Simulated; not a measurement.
# CrO3Ba, r2SCAN +U: a self-consistent calculation at fixed positions

Program: an electronic-structure code (development build), plane waves with its own PAW datasets. The cell is a known structure type with other elements put in, at an estimated volume. It was generated, and needn't be a real material.

## Input

Lengths are in Å, energies in eV and positions fractional. Keys for the starting density, mixing and convergence are left out.

```yaml
crystal:
  lattice:
    - [3.84153726, 0.0, 0.0]
    - [0.0, 3.84153726, 0.0]
    - [0.0, 0.0, 3.84153726]
  atoms:
    - { symbol: Cr, position: [0.0, 0.0, 0.0], spin: 3.0 }
    - { symbol: O, position: [0.5, 0.0, 0.0] }
    - { symbol: O, position: [0.0, 0.5, 0.0] }
    - { symbol: O, position: [0.0, 0.0, 0.5] }
    - { symbol: Ba, position: [0.5, 0.5, 0.5] }
kpoints:
  mp_grid: { grid: [5, 5, 5], shift: [0.5, 0.5, 0.5] }
magnetization:
  spin_polarized: true
scf:
  occupations: { method: fermi_dirac }
hamiltonian:
  pseudopotentials: { kind: paw }
  xc: r2scan
  hubbard:
    sites: [{ species: Cr, l: d, u_eff: 6.69 }]
    projectors: all-electron-ortho-atomic
basis:
  ecutwfc: 500
```

## Result

- Free energy: -11052.9220 eV per cell, -2210.5844 eV per atom (its zero depends on the PAW datasets)
- Energy extrapolated to zero smearing: -11052.8670 eV per cell
- Valence electrons: 42
- k-points at the start of the run: 10
- Spin: collinear
- Total spin moment of the cell: about 2.0 μB

Electrons near each atom are the smooth valence density's integral over a sphere (radii in Å: Cr 1.40, O 0.95, Ba 1.40). The spheres may overlap, only waves up to 11 Å⁻¹ are summed, and the values aren't ionic charges. The spin moments are the program's own, from other spheres that don't overlap.

| Atom | Electrons | Spin moment, μB |
|---|---|---|
| Cr 1 | 14.55 | 2.29 |
| O 2 | 5.78 | -0.24 |
| O 3 | 5.78 | -0.24 |
| O 4 | 5.78 | -0.24 |
| Ba 5 | 7.51 | -0.03 |

Eigenvalues of the Hubbard occupation matrices (spin up; spin down):

- Cr 1 3d: 0.32 0.32 0.94 0.94 0.94; 0.09 0.09 0.09 0.24 0.24

Long-wave Fourier components of the smooth valence density, as the integral over the cell of the density times exp(-iG·r), in electrons:

| h k l | d, Å | Re | Im |
|---|---|---|---|
| 0 0 1 | 3.841 | 10.6 | 0.00 |
| 0 1 0 | 3.841 | 10.6 | 0.00 |
| 1 0 0 | 3.841 | 10.6 | 0.00 |
| 0 1 1 | 2.716 | 7.16 | 0.00 |
| 0 1 -1 | 2.716 | 7.16 | 0.00 |
| 1 0 1 | 2.716 | 7.16 | 0.00 |
| 1 0 -1 | 2.716 | 7.16 | 0.00 |
| 1 1 0 | 2.716 | 7.16 | 0.00 |
| 1 -1 0 | 2.716 | 7.16 | 0.00 |
| 1 1 1 | 2.218 | -4.71 | 0.00 |
| 1 1 -1 | 2.218 | -4.71 | 0.00 |
| 1 -1 1 | 2.218 | -4.71 | 0.00 |
| 1 -1 -1 | 2.218 | -4.71 | 0.00 |
| 0 0 2 | 1.921 | 15.6 | 0.00 |

This state isn't known to be the ground state.
